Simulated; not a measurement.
# Be5Au, PBE: a self-consistent calculation at fixed positions

Program: an electronic-structure code (development build), plane waves with its own PAW datasets. The cell is strained, with displaced atoms. It was generated, and needn't be a real material.

## Input

Lengths are in Å, energies in eV and positions fractional. Keys for the starting density, mixing and convergence are left out.

```yaml
crystal:
  lattice:
    - [-0.048236, 3.022639, 3.083631]
    - [3.131576, -0.092518, 3.127912]
    - [3.113984, 3.049329, -0.074926]
  atoms:
    - { symbol: Be, position: [0.650546, 0.601671, 0.621724] }
    - { symbol: Be, position: [0.118616, 0.651007, 0.626115] }
    - { symbol: Be, position: [0.639136, 0.620416, 0.121316] }
    - { symbol: Be, position: [0.616611, 0.131138, 0.594504] }
    - { symbol: Au, position: [0.99421, 0.996335, 0.008185] }
    - { symbol: Be, position: [0.252447, 0.232286, 0.253406] }
kpoints:
  mp_grid: { grid: [5, 5, 5], shift: [0.0, 0.5, 0.0] }
magnetization:
  spin_polarized: false
scf:
  occupations: { method: fermi_dirac }
  lower_state_search: "off"
hamiltonian:
  pseudopotentials: { kind: paw }
  xc: pbe
basis:
  ecutwfc: 420
```

## Result

- Free energy: -13613.4402 eV per cell, -2268.9067 eV per atom (its zero depends on the PAW datasets)
- Energy extrapolated to zero smearing: -13613.4240 eV per cell
- Valence electrons: 29
- k-points at the start of the run: 63
- Spin: not polarised

Electrons near each atom are the smooth valence density's integral over a sphere (radii in Å: Be 1.31, Au 1.40). The spheres may overlap, only waves up to 11 Å⁻¹ are summed, and the values aren't ionic charges.

| Atom | Electrons |
|---|---|
| Be 1 | 2.24 |
| Be 2 | 2.24 |
| Be 3 | 2.23 |
| Be 4 | 2.21 |
| Au 5 | 18.05 |
| Be 6 | 1.74 |

Long-wave Fourier components of the smooth valence density, as its integral over the cell times exp(-iG·r), in electrons:

| h k l | d, Å | Re | Im |
|---|---|---|---|
| 0 1 0 | 3.667 | 12.3 | 0.76 |
| 0 0 1 | 3.639 | 12.0 | -0.36 |
| 1 0 0 | 3.597 | 12.3 | 1.11 |
| 1 1 1 | 3.523 | 12.0 | -0.35 |
| 0 1 1 | 3.146 | 11.4 | -0.40 |
| 1 1 0 | 3.141 | 11.5 | 0.65 |
| 1 0 1 | 3.080 | 11.4 | -0.14 |
| 0 1 -1 | 2.243 | 8.56 | 0.68 |
| 1 0 -1 | 2.235 | 8.48 | 0.67 |
| 1 -1 0 | 2.225 | 8.45 | -0.05 |
| 1 2 1 | 2.212 | 8.37 | 0.18 |
| 1 1 2 | 2.178 | 8.16 | -0.30 |
| 2 1 1 | 2.158 | 8.04 | 0.39 |
| 1 1 -1 | 1.913 | 6.37 | 0.77 |

This state isn't known to be the ground state.
